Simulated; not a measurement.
# GaMn3C, PBE: a self-consistent calculation at fixed positions

Program: an electronic-structure code (development build), plane waves with its own PAW datasets. The cell is strained, with displaced atoms. It was generated, and needn't be a real material.

## Input

Lengths are in Å, energies in eV and positions fractional. Keys for the starting density, mixing and convergence are left out.

```yaml
crystal:
  lattice:
    - [3.955505, -0.007712, -0.032403]
    - [-0.007712, 4.060265, -0.07447]
    - [-0.032403, -0.07447, 3.901048]
  atoms:
    - { symbol: Ga, position: [0.968385, 0.996492, 0.0403] }
    - { symbol: Mn, position: [0.006483, 0.513596, 0.480472] }
    - { symbol: Mn, position: [0.492894, 0.958653, 0.497909] }
    - { symbol: Mn, position: [0.512093, 0.527147, 0.995571] }
    - { symbol: C, position: [0.536152, 0.490504, 0.485437] }
kpoints:
  mp_grid: { grid: [5, 5, 5], shift: [0.0, 0.5, 0.0] }
magnetization:
  spin_polarized: false
scf:
  occupations: { method: fermi_dirac }
  lower_state_search: "off"
hamiltonian:
  pseudopotentials: { kind: paw }
  xc: pbe
basis:
  ecutwfc: 420
```

## Result

- Free energy: -15729.5840 eV per cell, -3145.9168 eV per atom (its zero depends on the PAW datasets)
- Energy extrapolated to zero smearing: -15729.4317 eV per cell
- Valence electrons: 62
- k-points at the start of the run: 63
- Spin: not polarised

Electrons near each atom are the smooth valence density's integral over a sphere (radii in Å: Ga 1.40, Mn 1.40, C 1.06). The spheres may overlap, only waves up to 11 Å⁻¹ are summed, and the values aren't ionic charges.

| Atom | Electrons |
|---|---|
| Ga 1 | 12.02 |
| Mn 2 | 14.93 |
| Mn 3 | 14.83 |
| Mn 4 | 14.93 |
| C 5 | 4.15 |

Long-wave Fourier components of the smooth valence density, as its integral over the cell times exp(-iG·r), in electrons:

| h k l | d, Å | Re | Im |
|---|---|---|---|
| 0 1 0 | 4.058 | -4.85 | 6.32 |
| 1 0 0 | 3.955 | -4.67 | 2.60 |
| 0 0 1 | 3.899 | -4.77 | -4.15 |
| 0 1 -1 | 2.866 | 0.92 | -0.27 |
| 1 -1 0 | 2.838 | 0.93 | 3.59 |
| 1 1 0 | 2.826 | 0.95 | -2.71 |
| 1 0 -1 | 2.800 | 0.13 | 6.09 |
| 0 1 1 | 2.760 | 1.14 | -2.58 |
| 1 0 1 | 2.754 | 0.92 | -0.54 |
| 1 1 -1 | 2.331 | 30.1 | 2.01 |
| 1 -1 1 | 2.311 | 31.3 | 0.48 |
| 1 -1 -1 | 2.279 | 30.5 | 1.77 |
| 1 1 1 | 2.248 | 30.3 | 0.67 |
| 0 2 0 | 2.029 | 29.4 | 0.44 |

This state isn't known to be the ground state.
